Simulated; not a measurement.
# SrN7Si6, r2SCAN: a self-consistent calculation at fixed positions

Program: an electronic-structure code (development build), plane waves with its own PAW datasets. The cell is a crystal's, with a point defect. It was generated, and needn't be a real material.

## Input

Lengths are in Å, energies in eV and positions fractional. Keys for the starting density, mixing and convergence are left out.

```yaml
crystal:
  lattice:
    - [-0.008116, -0.010702, 4.816577]
    - [3.935176, -4.618163, 2.41197]
    - [3.901986, 4.583125, -2.425248]
  atoms:
    - { symbol: Sr, position: [0.69075, 0.472947, 0.536196] }
    - { symbol: "N", position: [0.043376, 0.211383, 0.796924] }
    - { symbol: "N", position: [0.950553, 0.975085, 0.378285] }
    - { symbol: "N", position: [0.63146, 0.025497, 0.639314] }
    - { symbol: "N", position: [0.016083, 0.631454, 0.040497] }
    - { symbol: "N", position: [0.647231, 0.376583, 0.984274] }
    - { symbol: Si, position: [0.730315, 0.895719, 0.126111] }
    - { symbol: Si, position: [0.518138, 0.11559, 0.872892] }
    - { symbol: Si, position: [0.285262, 0.052347, 0.360708] }
    - { symbol: Si, position: [0.010446, 0.939486, 0.66537] }
    - { symbol: Si, position: [0.303111, 0.620539, 0.931472] }
    - { symbol: Si, position: [0.9731, 0.372282, 0.015305] }
    - { symbol: "N", position: [0.245512, 0.716345, 0.703314] }
    - { symbol: "N", position: [0.175826, 0.260446, 0.289866] }
kpoints:
  mp_grid: { grid: [4, 3, 3], shift: [0.5, 0.0, 0.5] }
magnetization:
  spin_polarized: false
scf:
  occupations: { method: fermi_dirac, width: 0.0146 }
  lower_state_search: "off"
hamiltonian:
  pseudopotentials: { kind: paw }
  xc: r2scan
total_charge: 2
basis:
  ecutwfc: 500
```

## Result

- Free energy: -10107.2250 eV per cell, -721.9446 eV per atom (its zero depends on the PAW datasets)
- Energy extrapolated to zero smearing: -10107.2230 eV per cell
- Valence electrons: 67
- k-points at the start of the run: 18
- Spin: not polarised

Electrons near each atom are the smooth valence density's integral over a sphere (radii in Å: Sr 1.40, N 1.02, Si 1.40). The spheres may overlap, only waves up to 11 Å⁻¹ are summed, and the values aren't ionic charges.

| Atom | Electrons |
|---|---|
| Sr 1 | 7.94 |
| N 2 | 5.29 |
| N 3 | 5.18 |
| N 4 | 5.28 |
| N 5 | 5.20 |
| N 6 | 5.36 |
| Si 7 | 4.44 |
| Si 8 | 4.47 |
| Si 9 | 5.27 |
| Si 10 | 6.34 |
| Si 11 | 4.82 |
| Si 12 | 6.64 |
| N 13 | 5.35 |
| N 14 | 5.26 |

Long-wave Fourier components of the smooth valence density, as its integral over the cell times exp(-iG·r), in electrons:

| h k l | d, Å | Re | Im |
|---|---|---|---|
| 0 1 0 | 5.990 | 0.36 | -5.96 |
| 0 0 1 | 5.937 | -0.10 | 6.85 |
| 0 1 -1 | 4.595 | -5.39 | 0.31 |
| 1 1 -1 | 4.274 | -4.76 | -3.24 |
| 1 0 0 | 4.258 | 7.20 | 2.88 |
| 1 0 -1 | 4.110 | 3.61 | 2.00 |
| 1 1 0 | 4.097 | 5.19 | -1.03 |
| 0 1 1 | 3.918 | -8.91 | -1.08 |
| 1 2 -1 | 3.071 | -0.45 | -6.45 |
| 1 -1 0 | 3.065 | -0.98 | -1.68 |
| 1 1 -2 | 3.062 | -0.86 | -0.76 |
| 1 0 1 | 3.045 | 0.81 | -5.50 |
| 0 2 0 | 2.995 | 2.65 | -1.06 |
| 0 0 2 | 2.969 | 1.94 | -0.67 |

This state isn't known to be the ground state.
